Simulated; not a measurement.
# Ir6Er2Tl2Li2, a composed functional +U: a self-consistent calculation at fixed positions

Program: an electronic-structure code (development build), plane waves with its own PAW datasets. The cell is a stack of two films. It was generated, and needn't be a real material.

## Input

Lengths are in Å, energies in eV and positions fractional. Keys for the starting density, mixing and convergence are left out.

```yaml
crystal:
  lattice:
    - [3.737361, 0.015358, 0.022271]
    - [0.015358, 3.76208, 0.016401]
    - [0.092427, 0.068064, 15.440049]
  atoms:
    - { symbol: Ir, position: [0.397764, 0.397825, 0.066736] }
    - { symbol: Ir, position: [0.378394, 0.339137, 0.377174] }
    - { symbol: Ir, position: [0.397522, 0.883628, 0.226083] }
    - { symbol: Ir, position: [0.367493, 0.862405, 0.530173] }
    - { symbol: Ir, position: [0.890902, 0.868132, 0.080752] }
    - { symbol: Ir, position: [0.836861, 0.88795, 0.376112] }
    - { symbol: Er, position: [0.87138, 0.375964, 0.224338] }
    - { symbol: Er, position: [0.840869, 0.383837, 0.538844] }
    - { symbol: Tl, position: [0.431485, 0.653838, 0.668965] }
    - { symbol: Tl, position: [0.385198, 0.598495, 0.854813] }
    - { symbol: Li, position: [0.866902, 0.106293, 0.765419] }
    - { symbol: Li, position: [0.898639, 0.133646, 0.952407] }
kpoints:
  mp_grid: { grid: [5, 5, 2], shift: [0.5, 0.0, 0.5] }
magnetization:
  spin_polarized: false
scf:
  occupations: { method: cold, width: 0.0153 }
hamiltonian:
  pseudopotentials: { kind: paw }
  xc: { exchange: b88, correlation: lyp }
  hubbard:
    projectors: all-electron-ortho-atomic
    sites:
      - { species: Er, l: f, u_eff: 6.93 }
      - { species: Ir, l: d, u_eff: 2.43 }
basis:
  ecutwfc: 420
```

## Result

- Free energy: -119317.3562 eV per cell, -9943.1130 eV per atom (its zero depends on the PAW datasets)
- Energy extrapolated to zero smearing: -119317.3564 eV per cell
- Valence electrons: 178
- k-points at the start of the run: 25
- Spin: not polarised

Electrons near each atom are the smooth valence density's integral over a sphere (radii in Å: Ir 1.40, Er 1.40, Tl 1.40, Li 1.40). The spheres may overlap, only waves up to 11 Å⁻¹ are summed, and the values aren't ionic charges.

| Atom | Electrons |
|---|---|
| Ir 1 | 15.95 |
| Ir 2 | 16.09 |
| Ir 3 | 16.13 |
| Ir 4 | 16.49 |
| Ir 5 | 16.08 |
| Ir 6 | 16.10 |
| Er 7 | 20.57 |
| Er 8 | 20.57 |
| Tl 9 | 11.76 |
| Tl 10 | 11.34 |
| Li 11 | 2.62 |
| Li 12 | 3.11 |

Eigenvalues of the Hubbard occupation matrices (for one spin):

- Ir 1 5d: 0.74 0.74 0.80 0.85 0.92
- Ir 2 5d: 0.69 0.74 0.75 0.88 0.92
- Ir 3 5d: 0.72 0.73 0.83 0.88 0.90
- Ir 4 5d: 0.77 0.80 0.82 0.85 0.90
- Ir 5 5d: 0.74 0.76 0.77 0.88 0.92
- Ir 6 5d: 0.71 0.74 0.74 0.87 0.92
- Er 7 4f: 0.01 0.91 0.98 0.99 0.99 0.99 1.00
- Er 8 4f: 0.01 0.97 0.98 0.98 0.99 0.99 1.00

Long-wave Fourier components of the smooth valence density, as its integral over the cell times exp(-iG·r), in electrons:

| h k l | d, Å | Re | Im |
|---|---|---|---|
| 0 0 1 | 15.439 | -20.7 | -42.8 |
| 0 0 2 | 7.719 | 8.23 | -16.7 |
| 0 0 3 | 5.146 | -14.8 | 4.78 |
| 0 0 4 | 3.860 | 2.31 | -22.8 |
| 0 1 0 | 3.762 | -14.9 | 2.81 |
| 1 0 0 | 3.737 | -11.0 | 5.91 |
| 0 1 1 | 3.662 | -11.2 | -6.24 |
| 0 1 -1 | 3.648 | 10.9 | 10.1 |
| 1 0 1 | 3.642 | 13.0 | -15.4 |
| 1 0 -1 | 3.622 | -8.33 | 4.35 |
| 0 1 2 | 3.393 | 3.96 | 2.54 |
| 1 0 2 | 3.379 | 7.67 | -2.09 |
| 0 1 -2 | 3.370 | -2.71 | -8.13 |
| 1 0 -2 | 3.348 | -2.84 | 4.76 |

This state isn't known to be the ground state.
